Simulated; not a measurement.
# Ba2GeCl6, r2SCAN with spin-orbit coupling: a self-consistent calculation at fixed positions

Program: an electronic-structure code (development build), plane waves with its own PAW datasets. The cell is a known structure type with other elements put in, at an estimated volume. It was generated, and needn't be a real material.

## Input

Lengths are in Å, energies in eV and positions fractional. Keys for the starting density, mixing and convergence are left out.

```yaml
crystal:
  lattice:
    - [0.0, 5.048662, 5.048662]
    - [5.048662, 0.0, 5.048662]
    - [5.048662, 5.048662, 0.0]
  atoms:
    - { symbol: Ba, position: [0.25, 0.25, 0.25] }
    - { symbol: Ba, position: [0.75, 0.75, 0.75] }
    - { symbol: Ge, position: [0.0, 0.0, 0.0] }
    - { symbol: Cl, position: [0.77, 0.23, 0.23] }
    - { symbol: Cl, position: [0.23, 0.77, 0.23] }
    - { symbol: Cl, position: [0.23, 0.77, 0.77] }
    - { symbol: Cl, position: [0.77, 0.23, 0.77] }
    - { symbol: Cl, position: [0.23, 0.23, 0.77] }
    - { symbol: Cl, position: [0.77, 0.77, 0.23] }
kpoints:
  mp_grid: { grid: [3, 3, 3], shift: [0.0, 0.0, 0.0] }
magnetization:
  noncollinear: true
  spin_orbit: true
scf:
  occupations: { method: fermi_dirac }
hamiltonian:
  pseudopotentials: { kind: paw_fr }
  xc: r2scan
basis:
  ecutwfc: 500
```

## Result

- Free energy: -22717.8719 eV per cell, -2524.2080 eV per atom (its zero depends on the PAW datasets)
- Energy extrapolated to zero smearing: -22717.8672 eV per cell
- Valence electrons: 76
- k-points at the start of the run: 4
- Spin: spinor wavefunctions, with every site's spin moment under 0.01 μB

Electrons near each atom are the smooth valence density's integral over a sphere (radii in Å: Ba 1.40, Ge 1.40, Cl 1.28). The spheres may overlap, only waves up to 11 Å⁻¹ are summed, and the values aren't ionic charges.

| Atom | Electrons |
|---|---|
| Ba 1 | 7.23 |
| Ba 2 | 7.23 |
| Ge 3 | 13.41 |
| Cl 4 | 6.30 |
| Cl 5 | 6.30 |
| Cl 6 | 6.30 |
| Cl 7 | 6.30 |
| Cl 8 | 6.30 |
| Cl 9 | 6.30 |

Long-wave Fourier components of the smooth valence density, as its integral over the cell times exp(-iG·r), in electrons:

| h k l | d, Å | Re | Im |
|---|---|---|---|
| 0 0 1 | 5.830 | 16.7 | 0.00 |
| 0 1 0 | 5.830 | 16.7 | 0.00 |
| 1 0 0 | 5.830 | 16.7 | 0.00 |
| 1 1 1 | 5.830 | 16.7 | 0.00 |
| 0 1 1 | 5.049 | 11.0 | 0.00 |
| 1 0 1 | 5.049 | 11.0 | 0.00 |
| 1 1 0 | 5.049 | 11.0 | 0.00 |
| 0 1 -1 | 3.570 | 11.2 | 0.00 |
| 1 0 -1 | 3.570 | 11.2 | 0.00 |
| 1 1 2 | 3.570 | 11.2 | 0.00 |
| 1 -1 0 | 3.570 | 11.2 | 0.00 |
| 1 2 1 | 3.570 | 11.2 | 0.00 |
| 2 1 1 | 3.570 | 11.2 | 0.00 |
| 0 1 2 | 3.045 | 8.83 | 0.00 |

This state isn't known to be the ground state.
